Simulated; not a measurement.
# Lu2B2O7, PBE: a self-consistent calculation at fixed positions

Program: an electronic-structure code (development build), plane waves with its own PAW datasets. The cell is a known structure type with other elements put in, at an estimated volume. It was generated, and needn't be a real material.

## Input

Lengths are in Å, energies in eV and positions fractional. Keys for the starting density, mixing and convergence are left out.

```yaml
crystal:
  lattice:
    - [3.219079, 4.20594, 0.0]
    - [3.219079, -4.20594, 0.0]
    - [0.931857, 0.0, -4.387812]
  atoms:
    - { symbol: Lu, position: [0.30718, 0.69282, 0.0] }
    - { symbol: Lu, position: [0.69282, 0.30718, 0.0] }
    - { symbol: B, position: [0.2196, 0.2196, 0.5879] }
    - { symbol: B, position: [0.7804, 0.7804, 0.4121] }
    - { symbol: O, position: [0.0, 0.0, 0.5] }
    - { symbol: O, position: [0.3832, 0.3832, 0.2844] }
    - { symbol: O, position: [0.6168, 0.6168, 0.7156] }
    - { symbol: O, position: [0.3877, 0.0857, 0.78] }
    - { symbol: O, position: [0.9143, 0.6123, 0.22] }
    - { symbol: O, position: [0.6123, 0.9143, 0.22] }
    - { symbol: O, position: [0.0857, 0.3877, 0.78] }
kpoints:
  mp_grid: { grid: [4, 4, 4], shift: [0.0, 0.0, 0.0] }
magnetization:
  spin_polarized: false
scf:
  occupations: { method: fermi_dirac, width: 0.1284 }
  lower_state_search: "off"
hamiltonian:
  pseudopotentials: { kind: paw }
  xc: pbe
basis:
  ecutwfc: 420
```

## Result

- Free energy: -33757.7580 eV per cell, -3068.8871 eV per atom (its zero depends on the PAW datasets)
- Energy extrapolated to zero smearing: -33757.5259 eV per cell
- Valence electrons: 98
- k-points at the start of the run: 24
- Spin: not polarised

Electrons near each atom are the smooth valence density's integral over a sphere (radii in Å: Lu 1.40, B 1.15, O 0.95). The spheres may overlap, only waves up to 11 Å⁻¹ are summed, and the values aren't ionic charges.

| Atom | Electrons |
|---|---|
| Lu 1 | 23.47 |
| Lu 2 | 23.47 |
| B 3 | 4.12 |
| B 4 | 4.12 |
| O 5 | 5.73 |
| O 6 | 5.80 |
| O 7 | 5.80 |
| O 8 | 5.80 |
| O 9 | 5.80 |
| O 10 | 5.80 |
| O 11 | 5.80 |

Long-wave Fourier components of the smooth valence density, as its integral over the cell times exp(-iG·r), in electrons:

| h k l | d, Å | Re | Im |
|---|---|---|---|
| 0 1 0 | 5.041 | -15.8 | 0.00 |
| 1 0 0 | 5.041 | -15.8 | 0.00 |
| 0 0 1 | 4.388 | 34.2 | 0.00 |
| 1 -1 0 | 4.206 | -17.8 | 0.00 |
| 0 1 1 | 3.621 | -10.6 | 0.00 |
| 1 0 1 | 3.621 | -10.6 | 0.00 |
| 1 1 0 | 3.149 | 20.2 | 0.00 |
| 0 1 -1 | 3.067 | -21.2 | 0.00 |
| 1 0 -1 | 3.067 | -21.2 | 0.00 |
| 1 -1 1 | 3.036 | -35.5 | 0.00 |
| 1 -1 -1 | 3.036 | -35.5 | 0.00 |
| 1 1 1 | 2.854 | 39.1 | 0.00 |
| 1 -2 0 | 2.562 | 24.5 | 0.00 |
| 2 -1 0 | 2.562 | 24.5 | 0.00 |

This state isn't known to be the ground state.
